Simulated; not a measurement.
# Tb2, revPBE +U with spin-orbit coupling: a self-consistent calculation at fixed positions

Program: an electronic-structure code (development build), plane waves with its own PAW datasets. The cell is a known structure type with other elements put in, at an estimated volume. It was generated, and needn't be a real material.

## Input

Lengths are in Å, energies in eV and positions fractional. Keys for the starting density, mixing and convergence are left out.

```yaml
crystal:
  lattice:
    - [0.0, 0.0, 3.98324]
    - [-3.98324, 3.98324, 0.0]
    - [1.99162, 1.99162, -1.99162]
  atoms:
    - { symbol: Tb, position: [0.0, 0.0, 0.0], spin: 6, spin_axis: [0.51317, 0.83584, -0.19501] }
    - { symbol: Tb, position: [0.5, 0.5, 0.0], spin: 6, spin_axis: [0.51317, 0.83584, -0.19501] }
kpoints:
  mp_grid: { grid: [6, 3, 6], shift: [0.0, 0.5, 0.5] }
magnetization:
  noncollinear: true
  spin_orbit: true
scf:
  occupations: { method: methfessel_paxton, width: 0.0107 }
hamiltonian:
  pseudopotentials: { kind: paw_fr }
  xc: revpbe
  hubbard:
    projectors: all-electron-ortho-atomic
    sites: [{ species: Tb, l: f, u_eff: 5.55 }]
basis:
  ecutwfc: 420
```

## Result

- Free energy: -19924.3880 eV per cell, -9962.1940 eV per atom (its zero depends on the PAW datasets)
- Energy extrapolated to zero smearing: -19924.3880 eV per cell
- Valence electrons: 38
- k-points at the start of the run: 54
- Spin: spinor wavefunctions
- Total spin moment of the cell: about (2.0, 13.5, 0.1) μB

Electrons near each atom are the smooth valence density's integral over a sphere (radii in Å: Tb 1.40). The spheres may overlap, only waves up to 11 Å⁻¹ are summed, and the values aren't ionic charges. The spin moments are the program's own, under a smooth weight round each atom that overlaps its neighbours', so an atom can show some of a neighbour's spin and they needn't add up to the total.

| Atom | Electrons | Spin moment (x, y, z), μB |
|---|---|---|
| Tb 1 | 16.71 | 0.87, 5.93, 0.05 |
| Tb 2 | 16.71 | 0.87, 5.93, 0.05 |

Eigenvalues of the Hubbard occupation matrices (spin and orbital together):

- Tb 1 4f: 0.00 0.00 0.00 0.00 0.00 0.00 0.99 1.00 1.00 1.00 1.00 1.00 1.00 1.00
- Tb 2 4f: 0.00 0.00 0.00 0.00 0.00 0.00 0.99 1.00 1.00 1.00 1.00 1.00 1.00 1.00

Long-wave Fourier components of the smooth valence density, as its integral over the cell times exp(-iG·r), in electrons:

| h k l | d, Å | Re | Im |
|---|---|---|---|
| 0 0 1 | 2.817 | 21.7 | 0.00 |
| 0 2 0 | 2.817 | 21.7 | 0.00 |
| 1 1 0 | 2.817 | 21.7 | 0.00 |
| 1 1 -1 | 2.817 | 21.7 | 0.00 |
| 1 -1 0 | 2.817 | 21.7 | 0.00 |
| 1 -1 -1 | 2.817 | 21.7 | 0.00 |
| 0 2 1 | 1.992 | 15.2 | 0.00 |
| 0 2 -1 | 1.992 | 15.2 | 0.00 |
| 2 0 -1 | 1.992 | 15.2 | 0.00 |
| 1 1 1 | 1.626 | 10.9 | 0.00 |
| 1 1 -2 | 1.626 | 10.9 | 0.00 |
| 1 3 0 | 1.626 | 10.9 | 0.00 |
| 1 3 -1 | 1.626 | 10.9 | 0.00 |
| 1 -3 0 | 1.626 | 10.9 | 0.00 |

A later search on this cell and these settings reached a state 2.1 meV per atom lower, so the state above isn't the ground state. An open f shell has many self-consistent states, and a run often ends in a higher one.
